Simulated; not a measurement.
# Li4Pt2, LDA: a self-consistent calculation at fixed positions

Program: an electronic-structure code (development build), plane waves with its own PAW datasets. The cell is strained, with displaced atoms. It was generated, and needn't be a real material.

## Input

Lengths are in Å, energies in eV and positions fractional. Keys for the starting density, mixing and convergence are left out.

```yaml
crystal:
  lattice:
    - [4.216813, 0.058433, 0.050042]
    - [-2.026168, 3.766814, 2.775745]
    - [2.089436, -3.647053, 2.661716]
  atoms:
    - { symbol: Li, position: [0.34623, 0.07197, 0.402018] }
    - { symbol: Li, position: [0.337692, 0.579963, 0.907795] }
    - { symbol: Li, position: [0.630606, 0.441832, 0.086197] }
    - { symbol: Li, position: [0.631133, 0.890585, 0.604416] }
    - { symbol: Pt, position: [0.031508, 0.009911, 0.975737] }
    - { symbol: Pt, position: [0.963312, 0.479618, 0.492968] }
kpoints:
  mp_grid: { grid: [5, 4, 4], shift: [0.0, 0.5, 0.5] }
magnetization:
  spin_polarized: false
scf:
  occupations: { method: fermi_dirac }
  lower_state_search: "off"
hamiltonian:
  pseudopotentials: { kind: paw }
  xc: lda
basis:
  ecutwfc: 420
```

## Result

- Free energy: -25299.2492 eV per cell, -4216.5415 eV per atom (its zero depends on the PAW datasets)
- Energy extrapolated to zero smearing: -25299.2260 eV per cell
- Valence electrons: 48
- k-points at the start of the run: 40
- Spin: not polarised

Electrons near each atom are the smooth valence density's integral over a sphere (radii in Å: Li 1.40, Pt 1.40). The spheres may overlap, only waves up to 11 Å⁻¹ are summed, and the values aren't ionic charges.

| Atom | Electrons |
|---|---|
| Li 1 | 2.85 |
| Li 2 | 2.90 |
| Li 3 | 2.87 |
| Li 4 | 2.92 |
| Pt 5 | 16.94 |
| Pt 6 | 16.94 |

Long-wave Fourier components of the smooth valence density, as its integral over the cell times exp(-iG·r), in electrons:

| h k l | d, Å | Re | Im |
|---|---|---|---|
| 0 1 0 | 4.486 | -0.22 | -1.98 |
| 0 0 1 | 4.304 | 0.04 | 1.70 |
| 0 1 -1 | 3.732 | 21.8 | -1.70 |
| 1 0 0 | 3.713 | 20.0 | -0.04 |
| 1 -1 1 | 3.629 | 21.8 | 1.95 |
| 1 0 1 | 3.367 | 0.24 | -3.87 |
| 1 -1 0 | 3.294 | 0.37 | -2.71 |
| 0 1 1 | 2.716 | 12.4 | 2.40 |
| 1 1 0 | 2.562 | 0.10 | -6.07 |
| 1 -2 1 | 2.477 | -0.69 | 1.66 |
| 1 0 -1 | 2.463 | -0.27 | -4.55 |
| 1 -1 2 | 2.442 | 0.53 | -1.01 |
| 0 2 -1 | 2.300 | 0.96 | -3.72 |
| 0 2 0 | 2.243 | 18.3 | 1.02 |

This state isn't known to be the ground state.
